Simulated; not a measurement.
# Sn4Au4Mg4, PBE: a self-consistent calculation at fixed positions

Program: an electronic-structure code (development build), plane waves with its own PAW datasets. The cell is strained, with displaced atoms. It was generated, and needn't be a real material.

## Input

Lengths are in Å, energies in eV and positions fractional. Keys for the starting density, mixing and convergence are left out.

```yaml
crystal:
  lattice:
    - [-3.188485, -0.010659, 3.363123]
    - [3.198392, -6.322735, 3.394348]
    - [3.068318, 6.171343, 3.221639]
  atoms:
    - { symbol: Sn, position: [0.028795, 0.007098, 0.041089] }
    - { symbol: Sn, position: [0.983685, 0.495057, 0.493115] }
    - { symbol: Sn, position: [0.502441, 0.992631, 0.512916] }
    - { symbol: Sn, position: [0.473892, 0.487559, 0.974493] }
    - { symbol: Au, position: [0.031818, 0.120814, 0.364956] }
    - { symbol: Au, position: [0.022122, 0.638522, 0.896597] }
    - { symbol: Au, position: [0.534312, 0.112257, 0.860158] }
    - { symbol: Au, position: [0.474626, 0.622383, 0.322682] }
    - { symbol: Mg, position: [0.000955, 0.264644, 0.736322] }
    - { symbol: Mg, position: [0.047119, 0.735557, 0.240418] }
    - { symbol: Mg, position: [0.519978, 0.230518, 0.262494] }
    - { symbol: Mg, position: [0.457631, 0.748553, 0.760891] }
kpoints:
  mp_grid: { grid: [4, 3, 3], shift: [0.0, 0.5, 0.5] }
magnetization:
  spin_polarized: false
scf:
  occupations: { method: fermi_dirac }
  lower_state_search: "off"
hamiltonian:
  pseudopotentials: { kind: paw }
  xc: pbe
basis:
  ecutwfc: 420
```

## Result

- Free energy: -84391.9184 eV per cell, -7032.6599 eV per atom (its zero depends on the PAW datasets)
- Energy extrapolated to zero smearing: -84391.8466 eV per cell
- Valence electrons: 172
- k-points at the start of the run: 19
- Spin: not polarised

Electrons near each atom are the smooth valence density's integral over a sphere (radii in Å: Sn 1.40, Au 1.40, Mg 1.40). The spheres may overlap, only waves up to 11 Å⁻¹ are summed, and the values aren't ionic charges.

| Atom | Electrons |
|---|---|
| Sn 1 | 12.49 |
| Sn 2 | 12.25 |
| Sn 3 | 12.36 |
| Sn 4 | 12.46 |
| Au 5 | 18.21 |
| Au 6 | 18.10 |
| Au 7 | 18.00 |
| Au 8 | 18.06 |
| Mg 9 | 8.97 |
| Mg 10 | 9.33 |
| Mg 11 | 9.00 |
| Mg 12 | 8.98 |

Long-wave Fourier components of the smooth valence density, as its integral over the cell times exp(-iG·r), in electrons:

| h k l | d, Å | Re | Im |
|---|---|---|---|
| 0 1 0 | 7.473 | 1.54 | 0.89 |
| 0 0 1 | 7.238 | 4.94 | -5.50 |
| 0 1 -1 | 6.244 | -5.85 | 6.42 |
| 1 0 0 | 4.628 | 0.03 | -10.4 |
| 0 1 1 | 4.548 | -0.94 | 6.58 |
| 1 1 0 | 4.018 | 6.30 | 2.35 |
| 1 0 1 | 3.973 | -5.73 | -6.42 |
| 1 -1 0 | 3.856 | -10.2 | 2.67 |
| 0 2 -1 | 3.834 | 7.80 | -3.90 |
| 1 0 -1 | 3.829 | 3.62 | 3.10 |
| 0 1 -2 | 3.738 | -0.19 | 4.65 |
| 0 2 0 | 3.736 | 8.79 | -54.6 |
| 1 1 -1 | 3.724 | 17.9 | 57.3 |
| 1 -1 1 | 3.712 | 5.98 | -52.1 |

This state isn't known to be the ground state.
